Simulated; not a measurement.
# Pd3Nd, PBE +U: a self-consistent calculation at fixed positions

Program: an electronic-structure code (development build), plane waves with its own PAW datasets. The cell is strained, with displaced atoms. It was generated, and needn't be a real material.

## Input

Lengths are in Å, energies in eV and positions fractional. Keys for the starting density, mixing and convergence are left out.

```yaml
crystal:
  lattice:
    - [4.123932, 0.079105, -0.00637]
    - [0.079105, 4.382393, -0.024892]
    - [-0.00637, -0.024892, 3.915611]
  atoms:
    - { symbol: Pd, position: [0.994453, 0.522341, 0.505057], spin: 1.0 }
    - { symbol: Pd, position: [0.575066, 0.93414, 0.506503], spin: 1.0 }
    - { symbol: Pd, position: [0.530135, 0.533566, 0.053569], spin: 1.0 }
    - { symbol: Nd, position: [0.001215, 0.011302, 0.037022], spin: 3.0 }
kpoints:
  mp_grid: { grid: [5, 4, 5], shift: [0.0, 0.5, 0.5] }
magnetization:
  spin_polarized: true
scf:
  occupations: { method: methfessel_paxton, width: 0.0171 }
hamiltonian:
  pseudopotentials: { kind: paw }
  xc: pbe
  hubbard:
    projectors: all-electron-ortho-atomic
    sites: [{ species: Nd, l: f, u_eff: 4.25 }]
basis:
  ecutwfc: 420
```

## Result

- Free energy: -28250.6427 eV per cell, -7062.6607 eV per atom (its zero depends on the PAW datasets)
- Energy extrapolated to zero smearing: -28250.6427 eV per cell
- Valence electrons: 68
- k-points at the start of the run: 50
- Spin: collinear
- Total spin moment of the cell: about 3.1 μB

Electrons near each atom are the smooth valence density's integral over a sphere (radii in Å: Pd 1.40, Nd 1.40). The spheres may overlap, only waves up to 11 Å⁻¹ are summed, and the values aren't ionic charges. The spin moments are the program's own, from other spheres that don't overlap.

| Atom | Electrons | Spin moment, μB |
|---|---|---|
| Pd 1 | 17.47 | -0.02 |
| Pd 2 | 17.58 | -0.02 |
| Pd 3 | 17.43 | -0.01 |
| Nd 4 | 11.74 | 2.95 |

Eigenvalues of the Hubbard occupation matrices (spin up; spin down):

- Nd 4 4f: 0.01 0.02 0.02 0.03 1.00 1.00 1.00; 0.01 0.01 0.01 0.01 0.01 0.01 0.02

Long-wave Fourier components of the smooth valence density, as its integral over the cell times exp(-iG·r), in electrons:

| h k l | d, Å | Re | Im |
|---|---|---|---|
| 0 1 0 | 4.380 | -5.96 | 10.3 |
| 1 0 0 | 4.122 | -3.37 | 9.56 |
| 0 0 1 | 3.915 | -6.21 | -5.57 |
| 1 1 0 | 3.059 | -6.00 | -3.15 |
| 1 -1 0 | 2.947 | -0.72 | 7.55 |
| 0 1 -1 | 2.937 | -4.03 | -6.65 |
| 0 1 1 | 2.902 | -3.12 | -2.02 |
| 1 0 -1 | 2.843 | -6.11 | -5.68 |
| 1 0 1 | 2.835 | -5.16 | -1.36 |
| 1 1 -1 | 2.423 | 33.1 | -0.81 |
| 1 1 1 | 2.398 | 30.0 | -9.98 |
| 1 -1 1 | 2.362 | 27.9 | -9.65 |
| 1 -1 -1 | 2.348 | 27.9 | -0.48 |
| 0 2 0 | 2.190 | 25.3 | -0.11 |

This state isn't known to be the ground state. An open f shell has many self-consistent states, and a run often ends in a higher one.
